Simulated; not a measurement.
# Ag6S8Al2, a composed functional: a self-consistent calculation at fixed positions

Program: an electronic-structure code (development build), plane waves with its own PAW datasets. The cell is a known structure type with other elements put in, then strained and with its atoms displaced. It was generated, and needn't be a real material.

## Input

Lengths are in Å, energies in eV and positions fractional. Keys for the starting density, mixing and convergence are left out.

```yaml
crystal:
  lattice:
    - [7.925185, -0.059236, 0.135069]
    - [-0.053125, 7.036954, 0.033064]
    - [0.114915, 0.031367, 6.527708]
  atoms:
    - { symbol: Ag, position: [0.022769, 0.650747, 0.136588] }
    - { symbol: Ag, position: [0.49249, 0.365465, 0.611126] }
    - { symbol: S, position: [0.980542, 0.327896, 0.279152] }
    - { symbol: S, position: [0.524875, 0.689067, 0.767229] }
    - { symbol: S, position: [0.035024, 0.565079, 0.731699] }
    - { symbol: S, position: [0.487392, 0.419808, 0.222406] }
    - { symbol: S, position: [0.727731, 0.82397, 0.193311] }
    - { symbol: S, position: [0.760755, 0.172351, 0.656449] }
    - { symbol: S, position: [0.262671, 0.820686, 0.167065] }
    - { symbol: S, position: [0.240298, 0.14455, 0.717983] }
    - { symbol: Ag, position: [0.738695, 0.218989, 0.055222] }
    - { symbol: Ag, position: [0.783729, 0.81248, 0.54823] }
    - { symbol: Ag, position: [0.271256, 0.211655, 0.075624] }
    - { symbol: Ag, position: [0.261009, 0.788147, 0.562563] }
    - { symbol: Al, position: [0.99941, 0.322055, 0.571811] }
    - { symbol: Al, position: [0.506387, 0.686788, 0.087103] }
kpoints:
  mp_grid: { grid: [3, 3, 3], shift: [0.0, 0.5, 0.0] }
magnetization:
  spin_polarized: false
scf:
  occupations: { method: fermi_dirac }
  lower_state_search: "off"
hamiltonian:
  pseudopotentials: { kind: paw }
  xc: { exchange: slater, correlation: none }
basis:
  ecutwfc: 420
```

## Result

- Free energy: -51676.2493 eV per cell, -3229.7656 eV per atom (its zero depends on the PAW datasets)
- Energy extrapolated to zero smearing: -51676.0145 eV per cell
- Valence electrons: 168
- k-points at the start of the run: 14
- Spin: not polarised

Electrons near each atom are the smooth valence density's integral over a sphere (radii in Å: Ag 1.40, S 1.32, Al 1.40). The spheres may overlap, only waves up to 11 Å⁻¹ are summed, and the values aren't ionic charges.

| Atom | Electrons |
|---|---|
| Ag 1 | 18.11 |
| Ag 2 | 17.97 |
| S 3 | 5.47 |
| S 4 | 5.34 |
| S 5 | 5.31 |
| S 6 | 5.37 |
| S 7 | 5.33 |
| S 8 | 5.25 |
| S 9 | 5.38 |
| S 10 | 5.17 |
| Ag 11 | 17.86 |
| Ag 12 | 17.94 |
| Ag 13 | 17.97 |
| Ag 14 | 17.90 |
| Al 15 | 3.22 |
| Al 16 | 3.16 |

Long-wave Fourier components of the smooth valence density, as its integral over the cell times exp(-iG·r), in electrons:

| h k l | d, Å | Re | Im |
|---|---|---|---|
| 1 0 0 | 7.921 | -1.84 | -3.62 |
| 0 1 0 | 7.036 | -8.69 | 0.62 |
| 0 0 1 | 6.525 | -2.47 | -3.97 |
| 1 -1 0 | 5.301 | -2.27 | -18.5 |
| 1 1 0 | 5.221 | 4.05 | 25.5 |
| 1 0 1 | 5.124 | 11.4 | -20.0 |
| 1 0 -1 | 4.952 | 11.8 | 15.2 |
| 0 1 1 | 4.808 | -2.88 | -28.3 |
| 0 1 -1 | 4.761 | 0.98 | -31.8 |
| 1 -1 1 | 4.146 | -16.3 | 5.75 |
| 1 1 1 | 4.138 | -8.74 | 8.74 |
| 1 -1 -1 | 4.083 | -11.1 | -12.2 |
| 1 1 -1 | 4.018 | -14.4 | -13.4 |
| 2 0 0 | 3.960 | -26.3 | 5.42 |

This state isn't known to be the ground state.
